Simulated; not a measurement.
# PbO6YSr2, PBE: a self-consistent calculation at fixed positions

Program: an electronic-structure code (development build), plane waves with its own PAW datasets. The cell is a known structure type with other elements put in, at an estimated volume. It was generated, and needn't be a real material.

## Input

Lengths are in Å, energies in eV and positions fractional. Keys for the starting density, mixing and convergence are left out.

```yaml
crystal:
  lattice:
    - [0.0, 4.285818, 4.285818]
    - [4.285818, 0.0, 4.285818]
    - [4.285818, 4.285818, 0.0]
  atoms:
    - { symbol: Pb, position: [0.0, 0.0, 0.0] }
    - { symbol: O, position: [0.75, 0.25, 0.25] }
    - { symbol: O, position: [0.25, 0.75, 0.25] }
    - { symbol: O, position: [0.25, 0.75, 0.75] }
    - { symbol: O, position: [0.75, 0.25, 0.75] }
    - { symbol: O, position: [0.25, 0.25, 0.75] }
    - { symbol: O, position: [0.75, 0.75, 0.25] }
    - { symbol: "Y", position: [0.5, 0.5, 0.5] }
    - { symbol: Sr, position: [0.25, 0.25, 0.25] }
    - { symbol: Sr, position: [0.75, 0.75, 0.75] }
kpoints:
  mp_grid: { grid: [4, 4, 4], shift: [0.0, 0.0, 0.0] }
magnetization:
  spin_polarized: false
scf:
  occupations: { method: fermi_dirac, width: 0.0189 }
  lower_state_search: "off"
hamiltonian:
  pseudopotentials: { kind: paw }
  xc: pbe
basis:
  ecutwfc: 420
```

## Result

- Free energy: -26254.4935 eV per cell, -2625.4493 eV per atom (its zero depends on the PAW datasets)
- Energy extrapolated to zero smearing: -26254.4918 eV per cell
- Valence electrons: 81
- k-points at the start of the run: 8
- Spin: not polarised

Electrons near each atom are the smooth valence density's integral over a sphere (radii in Å: Pb 1.40, O 0.95, Y 1.40, Sr 1.40). The spheres may overlap, only waves up to 11 Å⁻¹ are summed, and the values aren't ionic charges.

| Atom | Electrons |
|---|---|
| Pb 1 | 12.32 |
| O 2 | 5.63 |
| O 3 | 5.63 |
| O 4 | 5.63 |
| O 5 | 5.63 |
| O 6 | 5.63 |
| O 7 | 5.63 |
| Y 8 | 9.45 |
| Sr 9 | 7.90 |
| Sr 10 | 7.90 |

Long-wave Fourier components of the smooth valence density, as its integral over the cell times exp(-iG·r), in electrons:

| h k l | d, Å | Re | Im |
|---|---|---|---|
| 0 0 1 | 4.949 | 2.61 | 0.00 |
| 0 1 0 | 4.949 | 2.61 | 0.00 |
| 1 0 0 | 4.949 | 2.61 | 0.00 |
| 1 1 1 | 4.949 | 2.61 | 0.00 |
| 0 1 1 | 4.286 | 15.0 | 0.00 |
| 1 0 1 | 4.286 | 15.0 | 0.00 |
| 1 1 0 | 4.286 | 15.0 | 0.00 |
| 0 1 -1 | 3.030 | 13.0 | 0.00 |
| 1 0 -1 | 3.030 | 13.0 | 0.00 |
| 1 1 2 | 3.030 | 13.0 | 0.00 |
| 1 2 1 | 3.030 | 13.0 | 0.00 |
| 1 -1 0 | 3.030 | 13.0 | 0.00 |
| 2 1 1 | 3.030 | 13.0 | 0.00 |
| 0 1 2 | 2.584 | 1.91 | 0.00 |

This state isn't known to be the ground state.
